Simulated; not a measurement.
# Ga4Pr2, PBE: a self-consistent calculation at fixed positions

Program: an electronic-structure code (development build), plane waves with its own PAW datasets. The cell matches entry 1539626 of the Crystallography Open Database, at 0.987 times its volume per atom.

## Input

Lengths are in Å, energies in eV and positions fractional. Keys for the starting density, mixing and convergence are left out.

```yaml
crystal:
  lattice:
    - [4.27260221, 0.0, 4.27359769]
    - [-2.13630111, 3.70018103, 0.0]
    - [4.27260221, 0.0, -4.27359769]
  atoms:
    - { symbol: Ga, position: [0.41665, 0.6667, 0.91665] }
    - { symbol: Ga, position: [0.91665, 0.6667, 0.41665] }
    - { symbol: Ga, position: [0.0833, 0.3333, 0.5833] }
    - { symbol: Ga, position: [0.5833, 0.3333, 0.0833] }
    - { symbol: Pr, position: [0.0, 0.0, 0.0] }
    - { symbol: Pr, position: [0.5, 0.0, 0.5] }
kpoints:
  mp_grid: { grid: [3, 5, 3], shift: [0.5, 0.5, 0.5] }
magnetization:
  spin_polarized: true
scf:
  occupations: { method: fermi_dirac }
hamiltonian:
  pseudopotentials: { kind: paw }
  xc: pbe
basis:
  ecutwfc: 420
```

## Result

- Free energy: -29005.0219 eV per cell, -4834.1703 eV per atom (its zero depends on the PAW datasets)
- Energy extrapolated to zero smearing: -29004.8096 eV per cell
- Valence electrons: 78
- k-points at the start of the run: 23 (the crystal's symmetry wasn't imposed)
- Spin: collinear
- Total spin moment of the cell: about 0.0 μB

Electrons near each atom are the smooth valence density's integral over a sphere (radii in Å: Ga 1.40, Pr 1.40). The spheres may overlap, only waves up to 11 Å⁻¹ are summed, and the values aren't ionic charges. The spin moments are the program's own, from other spheres that don't overlap.

| Atom | Electrons | Spin moment, μB |
|---|---|---|
| Ga 1 | 12.24 | 0.00 |
| Ga 2 | 12.24 | 0.00 |
| Ga 3 | 12.24 | 0.00 |
| Ga 4 | 12.24 | 0.00 |
| Pr 5 | 10.37 | -2.13 |
| Pr 6 | 10.37 | 2.13 |

Long-wave Fourier components of the smooth valence density, as its integral over the cell times exp(-iG·r), in electrons:

| h k l | d, Å | Re | Im |
|---|---|---|---|
| 1 0 -1 | 4.274 | -26.1 | 0.00 |
| 1 -1 1 | 3.700 | -5.86 | -0.01 |
| 1 0 1 | 3.700 | -5.85 | -0.01 |
| 0 1 0 | 3.700 | -5.85 | 0.00 |
| 0 1 -2 | 2.797 | 27.5 | -0.01 |
| 2 -1 0 | 2.797 | 27.5 | 0.01 |
| 0 0 2 | 2.797 | 27.5 | 0.01 |
| 2 0 0 | 2.797 | 27.5 | 0.01 |
| 1 1 -1 | 2.797 | 27.5 | 0.00 |
| 1 -1 -1 | 2.797 | 27.5 | 0.00 |
| 2 0 -2 | 2.137 | 34.9 | 0.00 |
| 2 -1 2 | 2.136 | 34.9 | 0.02 |
| 1 -2 1 | 2.136 | 34.9 | 0.01 |
| 1 1 1 | 2.136 | 34.9 | 0.01 |

This state isn't known to be the ground state. An open f shell has many self-consistent states, and a run often ends in a higher one.
